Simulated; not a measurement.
# SnUNi, PBE +U: a self-consistent calculation at fixed positions

Program: an electronic-structure code (development build), plane waves with its own PAW datasets. The cell matches entry 1522659 of the Crystallography Open Database, at 1.023 times its volume per atom.

## Input

Lengths are in Å, energies in eV and positions fractional. Keys for the starting density, mixing and convergence are left out.

```yaml
crystal:
  lattice:
    - [0.0, 3.21723387, 3.21723387]
    - [3.21723387, 0.0, 3.21723387]
    - [3.21723387, 3.21723387, 0.0]
  atoms:
    - { symbol: Sn, position: [0.0, 0.0, 0.0], spin: 0.0 }
    - { symbol: U, position: [0.5, 0.5, 0.5], spin: 2.0 }
    - { symbol: Ni, position: [0.25, 0.25, 0.25], spin: -2.0 }
kpoints:
  mp_grid: { grid: [5, 5, 5], shift: [0.0, 0.0, 0.0] }
magnetization:
  spin_polarized: true
scf:
  occupations: { method: fermi_dirac }
hamiltonian:
  pseudopotentials: { kind: paw }
  xc: pbe
  hubbard:
    projectors: all-electron-ortho-atomic
    sites:
      - { species: Ni, l: d, u_eff: 6.55 }
      - { species: U, l: f, u_eff: 4.25 }
basis:
  ecutwfc: 420
```

## Result

- Free energy: -25950.4163 eV per cell, -8650.1388 eV per atom (its zero depends on the PAW datasets)
- Energy extrapolated to zero smearing: -25950.4035 eV per cell
- Valence electrons: 46
- k-points at the start of the run: 63 (the crystal's symmetry wasn't imposed)
- Spin: collinear
- Total spin moment of the cell: about 2.0 μB

Electrons near each atom are the smooth valence density's integral over a sphere (radii in Å: Sn 1.40, U 1.40, Ni 1.38). The spheres may overlap, only waves up to 11 Å⁻¹ are summed, and the values aren't ionic charges. The spin moments are the program's own, from other spheres that don't overlap.

| Atom | Electrons | Spin moment, μB |
|---|---|---|
| Sn 1 | 12.45 | -0.04 |
| U 2 | 11.01 | 2.54 |
| Ni 3 | 17.72 | -0.92 |

Long-wave Fourier components of the smooth valence density, as the integral over the cell of the density times exp(-iG·r), in electrons:

| h k l | d, Å | Re | Im |
|---|---|---|---|
| 0 0 1 | 3.715 | 2.21 | -14.9 |
| 0 1 0 | 3.715 | 2.21 | -14.9 |
| 1 0 0 | 3.715 | 2.21 | -14.9 |
| 1 1 1 | 3.715 | 2.21 | 14.9 |
| 0 1 1 | 3.217 | 0.76 | -0.01 |
| 1 0 1 | 3.217 | 0.80 | 0.00 |
| 1 1 0 | 3.217 | 0.69 | 0.00 |
| 1 2 1 | 2.275 | 20.9 | 0.01 |
| 2 1 1 | 2.275 | 20.8 | 0.00 |
| 0 1 -1 | 2.275 | 20.9 | 0.00 |
| 1 0 -1 | 2.275 | 20.9 | -0.01 |
| 1 1 2 | 2.275 | 20.8 | 0.00 |
| 1 -1 0 | 2.275 | 20.8 | 0.00 |
| 0 1 2 | 1.940 | 3.02 | 10.1 |

This state isn't known to be the ground state. An open f shell has many self-consistent states, and a run often ends in a higher one.
